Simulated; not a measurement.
# KMgF9RhAu, PBE: a self-consistent calculation at fixed positions

Program: an electronic-structure code (development build), plane waves with its own PAW datasets. The cell is a stack of two films. It was generated, and needn't be a real material.

## Input

Lengths are in Å, energies in eV and positions fractional. Keys for the starting density, mixing and convergence are left out.

```yaml
crystal:
  lattice:
    - [4.8305, -0.193617, 0.006296]
    - [-0.184335, 4.449935, -0.048134]
    - [0.011128, -0.089351, 8.818043]
  atoms:
    - { symbol: K, position: [0.762753, 0.887364, 0.087689] }
    - { symbol: Mg, position: [0.273174, 0.402655, 0.267794] }
    - { symbol: F, position: [0.27115, 0.896713, 0.269217] }
    - { symbol: F, position: [0.262055, 0.392822, 0.08907] }
    - { symbol: F, position: [0.780425, 0.399614, 0.270436] }
    - { symbol: Rh, position: [0.51015, 0.70142, 0.558797] }
    - { symbol: F, position: [0.041333, 0.093262, 0.848135] }
    - { symbol: F, position: [0.311891, 0.006626, 0.496402] }
    - { symbol: F, position: [0.214167, 0.519455, 0.618593] }
    - { symbol: F, position: [0.556906, 0.827008, 0.839245] }
    - { symbol: F, position: [0.716805, 0.418738, 0.626389] }
    - { symbol: F, position: [0.805409, 0.88447, 0.506346] }
    - { symbol: Au, position: [0.011183, 0.205993, 0.560832] }
kpoints:
  mp_grid: { grid: [4, 4, 2], shift: [0.0, 0.0, 0.5] }
magnetization:
  spin_polarized: true
scf:
  occupations: { method: fermi_dirac }
hamiltonian:
  pseudopotentials: { kind: paw }
  xc: pbe
basis:
  ecutwfc: 420
```

## Result

- Free energy: -30275.2008 eV per cell, -2328.8616 eV per atom (its zero depends on the PAW datasets)
- Energy extrapolated to zero smearing: -30275.1353 eV per cell
- Valence electrons: 118
- k-points at the start of the run: 16
- Spin: collinear
- Total spin moment of the cell: about 1.9 μB

Electrons near each atom are the smooth valence density's integral over a sphere (radii in Å: K 1.40, Mg 1.40, F 0.96, Rh 1.40, Au 1.40). The spheres may overlap, only waves up to 11 Å⁻¹ are summed, and the values aren't ionic charges. The spin moments are the program's own, from other spheres that don't overlap.

| Atom | Electrons | Spin moment, μB |
|---|---|---|
| K 1 | 7.84 | 0.00 |
| Mg 2 | 10.34 | 0.00 |
| F 3 | 6.69 | 0.03 |
| F 4 | 6.80 | 0.05 |
| F 5 | 6.64 | 0.03 |
| Rh 6 | 18.61 | 0.43 |
| F 7 | 6.47 | 0.48 |
| F 8 | 6.92 | 0.01 |
| F 9 | 7.18 | 0.03 |
| F 10 | 6.50 | 0.46 |
| F 11 | 6.92 | 0.01 |
| F 12 | 7.18 | 0.03 |
| Au 13 | 19.58 | 0.00 |

Long-wave Fourier components of the smooth valence density, as its integral over the cell times exp(-iG·r), in electrons:

| h k l | d, Å | Re | Im |
|---|---|---|---|
| 0 0 1 | 8.817 | -36.5 | 2.39 |
| 1 0 0 | 4.818 | 0.71 | -7.40 |
| 0 1 0 | 4.438 | 0.77 | -2.04 |
| 0 0 2 | 4.408 | 13.8 | -26.6 |
| 1 0 1 | 4.230 | -9.47 | 2.89 |
| 1 0 -1 | 4.226 | 8.38 | -0.14 |
| 0 1 -1 | 3.998 | 6.76 | -4.85 |
| 0 1 1 | 3.932 | -1.36 | 5.97 |
| 1 -1 0 | 3.405 | 17.3 | 33.1 |
| 1 0 2 | 3.255 | 2.89 | 5.06 |
| 1 0 -2 | 3.250 | 0.38 | 6.96 |
| 1 -1 1 | 3.195 | -10.8 | -2.97 |
| 0 1 -2 | 3.161 | 15.4 | -10.2 |
| 1 -1 -1 | 3.159 | 14.2 | -10.2 |

This state isn't known to be the ground state.
